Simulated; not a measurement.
# Mg4Se4, r2SCAN: a self-consistent calculation at fixed positions

Program: an electronic-structure code (development build), plane waves with its own PAW datasets. The cell is strained, with displaced atoms. It was generated, and needn't be a real material.

## Input

Lengths are in Å, energies in eV and positions fractional. Keys for the starting density, mixing and convergence are left out.

```yaml
crystal:
  lattice:
    - [-5.425488, 0.01217, -0.025777]
    - [0.025777, 0.00118, 5.437309]
    - [-2.712026, 5.41315, 2.706946]
  atoms:
    - { symbol: Mg, position: [0.011611, 0.990728, 0.985624] }
    - { symbol: Mg, position: [0.519629, 0.456976, 0.031334] }
    - { symbol: Mg, position: [0.33669, 0.768146, 0.429621] }
    - { symbol: Mg, position: [0.716095, 0.173786, 0.546286] }
    - { symbol: Se, position: [0.298321, 0.279985, 0.471474] }
    - { symbol: Se, position: [0.691187, 0.754277, 0.493784] }
    - { symbol: Se, position: [0.999212, 0.567898, 0.003287] }
    - { symbol: Se, position: [0.489218, 0.988813, 0.987575] }
kpoints:
  mp_grid: { grid: [4, 4, 4], shift: [0.0, 0.0, 0.5] }
magnetization:
  spin_polarized: false
scf:
  occupations: { method: fermi_dirac }
  lower_state_search: "off"
hamiltonian:
  pseudopotentials: { kind: paw }
  xc: r2scan
basis:
  ecutwfc: 500
```

## Result

- Free energy: -29626.7915 eV per cell, -3703.3489 eV per atom (its zero depends on the PAW datasets)
- Energy extrapolated to zero smearing: -29626.7915 eV per cell
- Valence electrons: 104
- k-points at the start of the run: 32
- Spin: not polarised

Electrons near each atom are the smooth valence density's integral over a sphere (radii in Å: Mg 1.40, Se 1.40). The spheres may overlap, only waves up to 11 Å⁻¹ are summed, and the values aren't ionic charges.

| Atom | Electrons |
|---|---|
| Mg 1 | 9.09 |
| Mg 2 | 8.99 |
| Mg 3 | 9.37 |
| Mg 4 | 9.08 |
| Se 5 | 15.33 |
| Se 6 | 15.38 |
| Se 7 | 15.28 |
| Se 8 | 15.38 |

Long-wave Fourier components of the smooth valence density, as its integral over the cell times exp(-iG·r), in electrons:

| h k l | d, Å | Re | Im |
|---|---|---|---|
| 0 0 1 | 5.406 | 1.15 | -4.42 |
| 0 1 1 | 4.859 | 2.48 | 8.93 |
| 1 0 1 | 4.858 | 8.07 | 1.57 |
| 0 1 0 | 4.857 | 4.04 | 6.12 |
| 1 0 0 | 4.840 | -15.1 | 0.32 |
| 1 -1 0 | 3.859 | 0.42 | -0.54 |
| 1 1 1 | 3.822 | 0.76 | 2.37 |
| 1 -1 1 | 3.145 | -16.8 | -19.2 |
| 1 -1 -1 | 3.137 | -17.1 | -13.2 |
| 1 1 2 | 3.126 | -14.3 | 0.49 |
| 1 1 0 | 3.116 | -16.6 | 5.82 |
| 1 0 2 | 3.008 | 1.85 | 0.33 |
| 0 1 2 | 3.005 | -3.58 | 8.21 |
| 0 1 -1 | 3.003 | -3.82 | -0.81 |

This state isn't known to be the ground state.
